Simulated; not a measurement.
# Ti2P2, r2SCAN: a self-consistent calculation at fixed positions

Program: an electronic-structure code (development build), plane waves with its own PAW datasets. The cell is a known structure type with other elements put in, at an estimated volume. It was generated, and needn't be a real material.

## Input

Lengths are in Å, energies in eV and positions fractional. Keys for the starting density, mixing and convergence are left out.

```yaml
crystal:
  lattice:
    - [5.00115666, 2.50057833, 2.50057833]
    - [2.50057833, 5.00115666, 2.50057833]
    - [2.50057833, 2.50057833, 5.00115666]
  atoms:
    - { symbol: Ti, position: [0.0, 0.0, 0.0], spin: 1.0 }
    - { symbol: Ti, position: [0.5, 0.5, 0.5], spin: 1.0 }
    - { symbol: P, position: [0.25, 0.25, 0.25] }
    - { symbol: P, position: [0.75, 0.75, 0.75] }
kpoints:
  mp_grid: { grid: [6, 6, 6], shift: [0.5, 0.5, 0.5] }
magnetization:
  spin_polarized: true
scf:
  occupations: { method: fermi_dirac }
hamiltonian:
  pseudopotentials: { kind: paw }
  xc: r2scan
basis:
  ecutwfc: 500
```

## Result

- Free energy: -6532.0295 eV per cell, -1633.0074 eV per atom (its zero depends on the PAW datasets)
- Energy extrapolated to zero smearing: -6531.9943 eV per cell
- Valence electrons: 34
- k-points at the start of the run: 28
- Spin: collinear, with every site's spin moment under 0.01 μB

Electrons near each atom are the smooth valence density's integral over a sphere (radii in Å: Ti 1.40, P 1.39). The spheres may overlap, only waves up to 11 Å⁻¹ are summed, and the values aren't ionic charges.

| Atom | Electrons |
|---|---|
| Ti 1 | 11.02 |
| Ti 2 | 11.02 |
| P 3 | 4.91 |
| P 4 | 4.91 |

Long-wave Fourier components of the smooth valence density, as the integral over the cell of the density times exp(-iG·r), in electrons:

| h k l | d, Å | Re | Im |
|---|---|---|---|
| 0 1 1 | 2.887 | 10.7 | 0.00 |
| 1 0 1 | 2.887 | 10.7 | 0.00 |
| 1 1 0 | 2.887 | 10.7 | 0.00 |
| 2 2 2 | 2.887 | 10.7 | 0.00 |
| 1 1 2 | 2.501 | 14.5 | 0.00 |
| 1 2 1 | 2.501 | 14.5 | 0.00 |
| 2 1 1 | 2.501 | 14.5 | 0.00 |
| 0 1 -1 | 1.768 | 8.08 | 0.00 |
| 1 -1 0 | 1.768 | 8.08 | 0.00 |
| 2 3 3 | 1.768 | 8.09 | 0.00 |
| 1 0 -1 | 1.768 | 8.08 | 0.00 |
| 3 2 3 | 1.768 | 8.09 | 0.00 |
| 3 3 2 | 1.768 | 8.09 | 0.00 |
| 0 0 2 | 1.508 | 6.55 | 0.00 |

This state isn't known to be the ground state.
